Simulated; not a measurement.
# In2P6, PBE with spin-orbit coupling: a self-consistent calculation at fixed positions

Program: an electronic-structure code (development build), plane waves with its own PAW datasets. The cell matches entry 1536650 of the Crystallography Open Database, at 1.014 times its volume per atom.

## Input

Lengths are in Å, energies in eV and positions fractional. Keys for the starting density, mixing and convergence are left out.

```yaml
crystal:
  lattice:
    - [3.74174759, 2.1602979, 3.31025864]
    - [-3.74174759, 2.1602979, 3.31025864]
    - [0.0, -4.32059579, 3.31025864]
  atoms:
    - { symbol: In, position: [0.2755, 0.2755, 0.2755] }
    - { symbol: In, position: [0.7245, 0.7245, 0.7245] }
    - { symbol: P, position: [0.7963, 0.2414, 0.7963] }
    - { symbol: P, position: [0.7963, 0.7963, 0.2414] }
    - { symbol: P, position: [0.2414, 0.7963, 0.7963] }
    - { symbol: P, position: [0.2037, 0.7586, 0.2037] }
    - { symbol: P, position: [0.7586, 0.2037, 0.2037] }
    - { symbol: P, position: [0.2037, 0.2037, 0.7586] }
kpoints:
  mp_grid: { grid: [4, 4, 4], shift: [0.0, 0.0, 0.0] }
magnetization:
  noncollinear: true
  spin_orbit: true
scf:
  occupations: { method: fermi_dirac }
hamiltonian:
  pseudopotentials: { kind: paw_fr }
  xc: pbe
basis:
  ecutwfc: 420
```

## Result

- Free energy: -15734.2538 eV per cell, -1966.7817 eV per atom (its zero depends on the PAW datasets)
- Energy extrapolated to zero smearing: -15734.2337 eV per cell
- Valence electrons: 56
- k-points at the start of the run: 13
- Spin: spinor wavefunctions, with every site's spin moment under 0.01 μB

Electrons near each atom are the smooth valence density's integral over a sphere (radii in Å: In 1.40, P 1.39). The spheres may overlap, only waves up to 11 Å⁻¹ are summed, and the values aren't ionic charges.

| Atom | Electrons |
|---|---|
| In 1 | 11.44 |
| In 2 | 11.44 |
| P 3 | 4.68 |
| P 4 | 4.68 |
| P 5 | 4.68 |
| P 6 | 4.68 |
| P 7 | 4.68 |
| P 8 | 4.68 |

Long-wave Fourier components of the smooth valence density, as its integral over the cell times exp(-iG·r), in electrons:

| h k l | d, Å | Re | Im |
|---|---|---|---|
| 0 0 1 | 5.427 | 1.16 | 0.00 |
| 0 1 0 | 5.427 | 1.16 | 0.00 |
| 1 0 0 | 5.427 | 1.16 | 0.00 |
| 1 1 0 | 3.942 | -11.4 | 0.00 |
| 0 1 1 | 3.942 | -11.4 | 0.00 |
| 1 0 1 | 3.942 | -11.4 | 0.00 |
| 0 1 -1 | 3.742 | 13.2 | 0.00 |
| 1 0 -1 | 3.742 | 13.2 | 0.00 |
| 1 -1 0 | 3.742 | 13.2 | 0.00 |
| 1 1 1 | 3.310 | 13.9 | 0.00 |
| 1 1 -1 | 3.081 | -4.30 | 0.00 |
| 1 -1 1 | 3.081 | -4.30 | 0.00 |
| 1 -1 -1 | 3.081 | -4.30 | 0.00 |
| 0 0 2 | 2.714 | -20.4 | 0.00 |

This state isn't known to be the ground state.
